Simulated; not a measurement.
# V4C4O12, PBE: a self-consistent calculation at fixed positions

Program: an electronic-structure code (development build), plane waves with its own PAW datasets. The cell is a known structure type with other elements put in, at an estimated volume. It was generated, and needn't be a real material.

## Input

Lengths are in Å, energies in eV and positions fractional. Keys for the starting density, mixing and convergence are left out.

```yaml
crystal:
  lattice:
    - [0.0, 8.15941036, 0.0]
    - [4.71084332, 0.0, 0.0]
    - [-2.35542166, 1.35989842, 5.14135791]
  atoms:
    - { symbol: V, position: [0.0, 0.0, 0.0] }
    - { symbol: V, position: [0.5, 0.5, 0.0] }
    - { symbol: V, position: [0.25, 0.25, 0.5] }
    - { symbol: V, position: [0.75, 0.75, 0.5] }
    - { symbol: C, position: [0.375, 0.875, 0.75] }
    - { symbol: C, position: [0.875, 0.375, 0.75] }
    - { symbol: C, position: [0.125, 0.625, 0.25] }
    - { symbol: C, position: [0.625, 0.125, 0.25] }
    - { symbol: O, position: [0.375, 0.1491, 0.75] }
    - { symbol: O, position: [0.875, 0.6491, 0.75] }
    - { symbol: O, position: [0.01205, 0.23795, 0.75] }
    - { symbol: O, position: [0.51205, 0.73795, 0.75] }
    - { symbol: O, position: [0.23795, 0.73795, 0.75] }
    - { symbol: O, position: [0.73795, 0.23795, 0.75] }
    - { symbol: O, position: [0.125, 0.3509, 0.25] }
    - { symbol: O, position: [0.625, 0.8509, 0.25] }
    - { symbol: O, position: [0.48795, 0.26205, 0.25] }
    - { symbol: O, position: [0.98795, 0.76205, 0.25] }
    - { symbol: O, position: [0.26205, 0.76205, 0.25] }
    - { symbol: O, position: [0.76205, 0.26205, 0.25] }
kpoints:
  mp_grid: { grid: [3, 4, 4], shift: [0.0, 0.0, 0.0] }
magnetization:
  spin_polarized: true
scf:
  occupations: { method: gaussian, width: 0.1749 }
hamiltonian:
  pseudopotentials: { kind: paw }
  xc: pbe
basis:
  ecutwfc: 420
```

## Result

- Free energy: -19463.4083 eV per cell, -973.1704 eV per atom (its zero depends on the PAW datasets)
- Energy extrapolated to zero smearing: -19463.4083 eV per cell
- Valence electrons: 140
- k-points at the start of the run: 26 (the crystal's symmetry wasn't imposed)
- Spin: collinear
- Total spin moment of the cell: about 12.0 μB

Electrons near each atom are the smooth valence density's integral over a sphere (radii in Å: V 1.40, C 1.06, O 0.95). The spheres may overlap, only waves up to 11 Å⁻¹ are summed, and the values aren't ionic charges. The spin moments are the program's own, from other spheres that don't overlap.

| Atom | Electrons | Spin moment, μB |
|---|---|---|
| V 1 | 12.17 | 2.23 |
| V 2 | 12.17 | 2.23 |
| V 3 | 12.17 | 2.23 |
| V 4 | 12.17 | 2.23 |
| C 5 | 5.91 | 0.04 |
| C 6 | 5.91 | 0.04 |
| C 7 | 5.91 | 0.04 |
| C 8 | 5.91 | 0.04 |
| O 9 | 5.98 | -0.01 |
| O 10 | 5.98 | -0.01 |
| O 11 | 5.98 | -0.01 |
| O 12 | 5.98 | -0.01 |
| O 13 | 5.98 | -0.01 |
| O 14 | 5.98 | -0.01 |
| O 15 | 5.98 | -0.01 |
| O 16 | 5.98 | -0.01 |
| O 17 | 5.98 | -0.01 |
| O 18 | 5.98 | -0.01 |
| O 19 | 5.98 | -0.01 |
| O 20 | 5.98 | -0.01 |

Long-wave Fourier components of the smooth valence density, as its integral over the cell times exp(-iG·r), in electrons:

| h k l | d, Å | Re | Im |
|---|---|---|---|
| 1 1 -1 | 3.606 | 14.2 | 0.00 |
| 1 -1 0 | 3.606 | 14.2 | 0.00 |
| 2 0 1 | 3.606 | 14.2 | 0.00 |
| 2 0 -1 | 2.802 | 51.2 | 0.00 |
| 1 1 1 | 2.802 | 51.2 | 0.00 |
| 1 -1 2 | 2.802 | 51.2 | 0.00 |
| 0 0 2 | 2.571 | -24.6 | 0.00 |
| 0 2 -1 | 2.355 | 14.9 | 0.00 |
| 3 1 0 | 2.355 | 14.9 | 0.00 |
| 3 -1 1 | 2.355 | 14.9 | 0.00 |
| 0 2 0 | 2.141 | -30.1 | 0.00 |
| 0 2 -2 | 2.141 | 30.1 | 0.00 |
| 3 1 -1 | 2.141 | -30.1 | 0.00 |
| 3 -1 0 | 2.141 | 30.1 | 0.00 |

This state isn't known to be the ground state.
